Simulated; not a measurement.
# CaF4O, PBE: a self-consistent calculation at fixed positions

Program: an electronic-structure code (development build), plane waves with its own PAW datasets. The system is an isolated atom, molecule or cluster in a periodic box.

## Input

Lengths are in Å, energies in eV and positions fractional. Keys for the starting density, mixing and convergence are left out.

```yaml
crystal:
  lattice:
    - [10.762561, 0.0, 0.0]
    - [0.0, 10.554859, 0.0]
    - [0.0, 0.0, 11.127284]
  atoms:
    - { symbol: Ca, position: [0.478771588, 0.541960709, 0.505780425] }
    - { symbol: F, position: [0.350890012, 0.642205066, 0.619091167] }
    - { symbol: F, position: [0.432861595, 0.357794934, 0.444617493] }
    - { symbol: F, position: [0.649109988, 0.629503473, 0.454724534] }
    - { symbol: F, position: [0.564804403, 0.462223591, 0.66061124] }
    - { symbol: O, position: [0.384793771, 0.626758602, 0.33938876] }
kpoints:
  mp_grid: { grid: [1, 1, 1], shift: [0.0, 0.0, 0.0] }
magnetization:
  spin_polarized: false
scf:
  occupations: { method: gaussian, width: 0.1631 }
  lower_state_search: "off"
hamiltonian:
  pseudopotentials: { kind: paw }
  xc: pbe
basis:
  ecutwfc: 420
```

## Result

- Free energy: -5607.6365 eV per cell, -934.6061 eV per atom (its zero depends on the PAW datasets)
- Energy extrapolated to zero smearing: -5607.4151 eV per cell
- Valence electrons: 44
- k-points at the start of the run: 1
- Spin: not polarised

Electrons near each atom are the smooth valence density's integral over a sphere (radii in Å: Ca 1.40, F 0.96, O 0.95). The spheres may overlap, only waves up to 11 Å⁻¹ are summed, and the values aren't ionic charges.

| Atom | Electrons |
|---|---|
| Ca 1 | 8.80 |
| F 2 | 6.47 |
| F 3 | 6.47 |
| F 4 | 6.47 |
| F 5 | 6.45 |
| O 6 | 5.08 |

Long-wave Fourier components of the smooth valence density, as its integral over the cell times exp(-iG·r), in electrons:

| h k l | d, Å | Re | Im |
|---|---|---|---|
| 0 0 1 | 11.127 | -34.2 | 1.72 |
| 1 0 0 | 10.763 | -34.2 | -5.14 |
| 0 1 0 | 10.555 | -33.0 | 9.91 |
| 1 0 1 | 7.736 | 25.7 | 1.56 |
| 1 0 -1 | 7.736 | 27.8 | 4.58 |
| 0 1 1 | 7.658 | 26.1 | -9.89 |
| 0 1 -1 | 7.658 | 24.8 | -4.47 |
| 1 1 0 | 7.536 | 28.0 | -2.46 |
| 1 -1 0 | 7.536 | 24.7 | 7.44 |
| 1 1 1 | 6.239 | -18.9 | 7.44 |
| 1 1 -1 | 6.239 | -20.6 | -3.69 |
| 1 -1 1 | 6.239 | -18.9 | -5.54 |
| 1 -1 -1 | 6.239 | -23.5 | -4.45 |
| 0 0 2 | 5.564 | 13.7 | -0.41 |

This state isn't known to be the ground state.
